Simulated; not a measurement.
# Lu7Ca3B2, a composed functional: a self-consistent calculation at fixed positions

Program: an electronic-structure code (development build), plane waves with its own PAW datasets. The cell is a known structure type with other elements put in, then strained and with its atoms displaced. It was generated, and needn't be a real material.

## Input

Lengths are in Å, energies in eV and positions fractional. Keys for the starting density, mixing and convergence are left out.

```yaml
crystal:
  lattice:
    - [6.228427, -0.06369, 0.189145]
    - [-3.16937, 5.115431, 0.116481]
    - [-2.870564, 2.063992, 8.359048]
  atoms:
    - { symbol: Lu, position: [9.7e-05, 0.004881, 0.997065] }
    - { symbol: Ca, position: [0.494728, 0.484984, 0.497327] }
    - { symbol: Lu, position: [0.93819, 0.056485, 0.306737] }
    - { symbol: Lu, position: [0.934912, 0.564859, 0.304908] }
    - { symbol: Lu, position: [0.430163, 0.058448, 0.305953] }
    - { symbol: Lu, position: [0.064975, 0.941062, 0.696089] }
    - { symbol: Lu, position: [0.572114, 0.943706, 0.689297] }
    - { symbol: Lu, position: [0.063085, 0.422244, 0.696058] }
    - { symbol: B, position: [0.168969, 0.836974, 0.502558] }
    - { symbol: B, position: [0.832502, 0.166275, 0.496743] }
    - { symbol: Ca, position: [0.358888, 0.65497, 0.056626] }
    - { symbol: Ca, position: [0.651991, 0.359766, 0.930265] }
kpoints:
  mp_grid: { grid: [4, 4, 2], shift: [0.5, 0.0, 0.0] }
magnetization:
  spin_polarized: false
scf:
  occupations: { method: fermi_dirac }
  lower_state_search: "off"
hamiltonian:
  pseudopotentials: { kind: paw }
  xc:
    exchange: { pbe: { weight: 1.0, kappa: 1.144, mu: 0.1083 } }
    correlation: pbe
basis:
  ecutwfc: 420
```

## Result

- Free energy: -107700.9913 eV per cell, -8975.0826 eV per atom (its zero depends on the PAW datasets)
- Energy extrapolated to zero smearing: -107700.8091 eV per cell
- Valence electrons: 211
- k-points at the start of the run: 16
- Spin: not polarised

Electrons near each atom are the smooth valence density's integral over a sphere (radii in Å: Lu 1.40, Ca 1.40, B 1.15). The spheres may overlap, only waves up to 11 Å⁻¹ are summed, and the values aren't ionic charges.

| Atom | Electrons |
|---|---|
| Lu 1 | 23.09 |
| Ca 2 | 8.52 |
| Lu 3 | 23.20 |
| Lu 4 | 23.29 |
| Lu 5 | 23.22 |
| Lu 6 | 23.21 |
| Lu 7 | 23.25 |
| Lu 8 | 23.30 |
| B 9 | 2.97 |
| B 10 | 3.02 |
| Ca 11 | 8.48 |
| Ca 12 | 8.48 |

Long-wave Fourier components of the smooth valence density, as its integral over the cell times exp(-iG·r), in electrons:

| h k l | d, Å | Re | Im |
|---|---|---|---|
| 0 0 1 | 8.350 | -23.1 | 0.91 |
| 1 0 0 | 5.233 | 47.3 | 0.18 |
| 1 -1 -1 | 5.231 | 47.6 | -0.36 |
| 1 -1 0 | 4.947 | -4.34 | 0.54 |
| 0 1 0 | 4.891 | 48.0 | -2.50 |
| 0 1 1 | 4.841 | -3.10 | 1.57 |
| 1 0 -1 | 4.679 | -4.06 | -0.89 |
| 1 0 1 | 4.224 | 14.1 | 0.58 |
| 0 0 2 | 4.175 | -50.8 | 1.67 |
| 1 -1 -2 | 4.051 | 10.7 | -0.03 |
| 0 1 -1 | 3.790 | 8.59 | 0.42 |
| 0 1 2 | 3.721 | -3.41 | -0.31 |
| 1 -1 1 | 3.680 | -3.51 | 1.36 |
| 1 0 -2 | 3.460 | -4.28 | -1.79 |

This state isn't known to be the ground state.
